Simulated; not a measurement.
# Sb4Rh2Sc2, r2SCAN: a self-consistent calculation at fixed positions

Program: an electronic-structure code (development build), plane waves with its own PAW datasets. The cell is a known structure type with other elements put in, then strained and with its atoms displaced. It was generated, and needn't be a real material.

## Input

Lengths are in Å, energies in eV and positions fractional. Keys for the starting density, mixing and convergence are left out.

```yaml
crystal:
  lattice:
    - [4.482605, 0.003131, -0.001048]
    - [2.237599, -5.310927, -0.006535]
    - [0.001678, -0.00814, -7.196366]
  atoms:
    - { symbol: Sb, position: [0.465449, 0.277307, 0.014392] }
    - { symbol: Sb, position: [0.619384, 0.774373, 0.553068] }
    - { symbol: Sb, position: [0.666233, 0.724063, 0.932795] }
    - { symbol: Sb, position: [0.40983, 0.242127, 0.457863] }
    - { symbol: Rh, position: [0.170535, 0.622192, 0.779146] }
    - { symbol: Rh, position: [0.722607, 0.405371, 0.2585] }
    - { symbol: Sc, position: [0.906409, 0.201247, 0.74765] }
    - { symbol: Sc, position: [0.075648, 0.820478, 0.27092] }
kpoints:
  mp_grid: { grid: [4, 4, 3], shift: [0.5, 0.0, 0.5] }
magnetization:
  spin_polarized: false
scf:
  occupations: { method: fermi_dirac }
  lower_state_search: "off"
hamiltonian:
  pseudopotentials: { kind: paw }
  xc: r2scan
basis:
  ecutwfc: 500
```

## Result

- Free energy: -43109.7306 eV per cell, -5388.7163 eV per atom (its zero depends on the PAW datasets)
- Energy extrapolated to zero smearing: -43109.6494 eV per cell
- Valence electrons: 116
- k-points at the start of the run: 24
- Spin: not polarised

Electrons near each atom are the smooth valence density's integral over a sphere (radii in Å: Sb 1.40, Rh 1.40, Sc 1.40). The spheres may overlap, only waves up to 11 Å⁻¹ are summed, and the values aren't ionic charges.

| Atom | Electrons |
|---|---|
| Sb 1 | 13.45 |
| Sb 2 | 13.35 |
| Sb 3 | 13.37 |
| Sb 4 | 13.37 |
| Rh 5 | 16.54 |
| Rh 6 | 16.51 |
| Sc 7 | 9.50 |
| Sc 8 | 9.33 |

Long-wave Fourier components of the smooth valence density, as its integral over the cell times exp(-iG·r), in electrons:

| h k l | d, Å | Re | Im |
|---|---|---|---|
| 0 0 1 | 7.196 | 0.60 | 5.02 |
| 0 1 0 | 5.312 | -17.8 | 1.29 |
| 0 1 1 | 4.279 | -21.4 | 1.17 |
| 0 1 -1 | 4.269 | 6.66 | 0.18 |
| 1 0 0 | 4.132 | -16.2 | 11.0 |
| 1 1 0 | 4.128 | 1.02 | 9.33 |
| 0 0 2 | 3.598 | -4.26 | 12.1 |
| 1 0 -1 | 3.584 | -6.92 | -3.94 |
| 1 1 1 | 3.583 | 0.99 | -5.29 |
| 1 0 1 | 3.583 | 9.00 | 8.56 |
| 1 1 -1 | 3.579 | 8.86 | 13.8 |
| 0 1 2 | 2.982 | 8.74 | -8.46 |
| 0 1 -2 | 2.976 | 12.6 | 0.49 |
| 1 -1 0 | 2.781 | 4.16 | -11.4 |

This state isn't known to be the ground state.
